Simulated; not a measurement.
# I6Si2, r2SCAN: a self-consistent calculation at fixed positions

Program: an electronic-structure code (development build), plane waves with its own PAW datasets. The cell is strained, with displaced atoms. It was generated, and needn't be a real material.

## Input

Lengths are in Å, energies in eV and positions fractional. Keys for the starting density, mixing and convergence are left out.

```yaml
crystal:
  lattice:
    - [7.120416, 0.238949, 0.146319]
    - [-3.353272, 6.22675, -0.282086]
    - [-3.340043, 1.746661, 6.867925]
  atoms:
    - { symbol: I, position: [0.744327, 0.90562, 0.256212] }
    - { symbol: I, position: [0.084414, 0.588643, 0.257444] }
    - { symbol: I, position: [0.402017, 0.23788, 0.269552] }
    - { symbol: I, position: [0.240423, 0.071391, 0.743102] }
    - { symbol: I, position: [0.889965, 0.4178, 0.72667] }
    - { symbol: I, position: [0.581306, 0.753459, 0.752733] }
    - { symbol: Si, position: [0.070721, 0.951945, 0.144609] }
    - { symbol: Si, position: [0.947176, 0.045632, 0.834572] }
kpoints:
  mp_grid: { grid: [3, 3, 3], shift: [0.5, 0.5, 0.5] }
magnetization:
  spin_polarized: false
scf:
  occupations: { method: fermi_dirac }
  lower_state_search: "off"
hamiltonian:
  pseudopotentials: { kind: paw }
  xc: r2scan
basis:
  ecutwfc: 500
```

## Result

- Free energy: -46448.8438 eV per cell, -5806.1055 eV per atom (its zero depends on the PAW datasets)
- Energy extrapolated to zero smearing: -46448.8438 eV per cell
- Valence electrons: 110
- k-points at the start of the run: 14
- Spin: not polarised

Electrons near each atom are the smooth valence density's integral over a sphere (radii in Å: I 1.40, Si 1.40). The spheres may overlap, only waves up to 11 Å⁻¹ are summed, and the values aren't ionic charges.

| Atom | Electrons |
|---|---|
| I 1 | 15.07 |
| I 2 | 15.11 |
| I 3 | 15.11 |
| I 4 | 15.13 |
| I 5 | 15.05 |
| I 6 | 15.08 |
| Si 7 | 3.53 |
| Si 8 | 3.52 |

Long-wave Fourier components of the smooth valence density, as its integral over the cell times exp(-iG·r), in electrons:

| h k l | d, Å | Re | Im |
|---|---|---|---|
| 0 0 1 | 6.994 | -2.28 | 0.12 |
| 0 1 0 | 6.176 | 7.02 | 2.48 |
| 1 0 0 | 6.115 | 4.73 | 0.46 |
| 1 -1 -1 | 5.679 | 4.45 | 2.41 |
| 1 0 -1 | 5.440 | 6.06 | 0.61 |
| 1 -1 0 | 5.392 | 4.13 | -3.04 |
| 0 1 1 | 5.254 | 5.34 | 2.85 |
| 0 1 -1 | 4.185 | 1.92 | 2.22 |
| 1 0 1 | 4.063 | -2.59 | -0.61 |
| 1 -1 -2 | 3.821 | 0.57 | -2.21 |
| 1 1 0 | 3.739 | -31.7 | -3.19 |
| 1 -1 1 | 3.565 | 2.42 | 1.06 |
| 2 -1 -1 | 3.552 | -30.6 | -3.86 |
| 1 -2 -1 | 3.521 | -32.5 | -0.86 |

This state isn't known to be the ground state.
